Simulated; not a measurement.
# S6Gd, a composed functional: a self-consistent calculation at fixed positions

Program: an electronic-structure code (development build), plane waves with its own PAW datasets. The system is an isolated atom, molecule or cluster in a periodic box.

## Input

Lengths are in Å, energies in eV and positions fractional. Keys for the starting density, mixing and convergence are left out.

```yaml
crystal:
  lattice:
    - [11.783583, 0.0, 0.0]
    - [0.0, 11.783583, 0.0]
    - [0.0, 0.0, 11.783583]
  atoms:
    - { symbol: S, position: [0.33091324, 0.402377345, 0.375899962] }
    - { symbol: S, position: [0.5, 0.695245147, 0.375899962] }
    - { symbol: Gd, position: [0.5, 0.5, 0.5], spin: 7 }
    - { symbol: S, position: [0.33091324, 0.597622655, 0.624100038] }
    - { symbol: S, position: [0.66908676, 0.402377345, 0.375899962] }
    - { symbol: S, position: [0.5, 0.304754853, 0.624100038] }
    - { symbol: S, position: [0.66908676, 0.597622655, 0.624100038] }
kpoints:
  mp_grid: { grid: [1, 1, 1], shift: [0, 0, 0] }
magnetization:
  spin_polarized: true
scf:
  occupations: { method: cold, width: 0.0457 }
hamiltonian:
  pseudopotentials: { kind: paw }
  xc: { exchange: pbesol, correlation: pbesol, exx: { coeff: 0.303 } }
basis:
  ecutwfc: 420
```

## Result

- Free energy: -14606.7670 eV per cell, -2086.6810 eV per atom (its zero depends on the PAW datasets)
- Valence electrons: 54
- Spin: collinear
- Total spin moment of the cell: about -2.0 μB

Electrons near each atom are the smooth valence density's integral over a sphere (radii in Å: S 1.32, Gd 1.40). The spheres may overlap, only waves up to 11 Å⁻¹ are summed, and the values aren't ionic charges. The spin moments are the program's own, from other spheres that don't overlap.

| Atom | Electrons | Spin moment, μB |
|---|---|---|
| S 1 | 4.87 | -1.17 |
| S 2 | 4.87 | -1.17 |
| Gd 3 | 15.72 | 7.09 |
| S 4 | 4.87 | -1.17 |
| S 5 | 4.87 | -1.17 |
| S 6 | 4.87 | -1.17 |
| S 7 | 4.87 | -1.17 |

Long-wave Fourier components of the smooth valence density, as its integral over the cell times exp(-iG·r), in electrons:

| h k l | d, Å | Re | Im |
|---|---|---|---|
| 0 0 1 | 11.784 | -41.3 | 0.00 |
| 0 1 0 | 11.784 | -39.4 | 0.00 |
| 1 0 0 | 11.784 | -39.5 | 0.02 |
| 0 1 1 | 8.332 | 29.8 | 0.00 |
| 0 1 -1 | 8.332 | 33.0 | 0.00 |
| 1 0 1 | 8.332 | 31.4 | -0.02 |
| 1 0 -1 | 8.332 | 31.4 | -0.02 |
| 1 1 0 | 8.332 | 28.5 | 0.05 |
| 1 -1 0 | 8.332 | 28.5 | 0.05 |
| 1 1 1 | 6.803 | -26.7 | -0.04 |
| 1 1 -1 | 6.803 | -21.1 | -0.04 |
| 1 -1 1 | 6.803 | -21.1 | -0.04 |
| 1 -1 -1 | 6.803 | -26.7 | -0.04 |
| 0 0 2 | 5.892 | 15.4 | 0.00 |

This state isn't known to be the ground state.
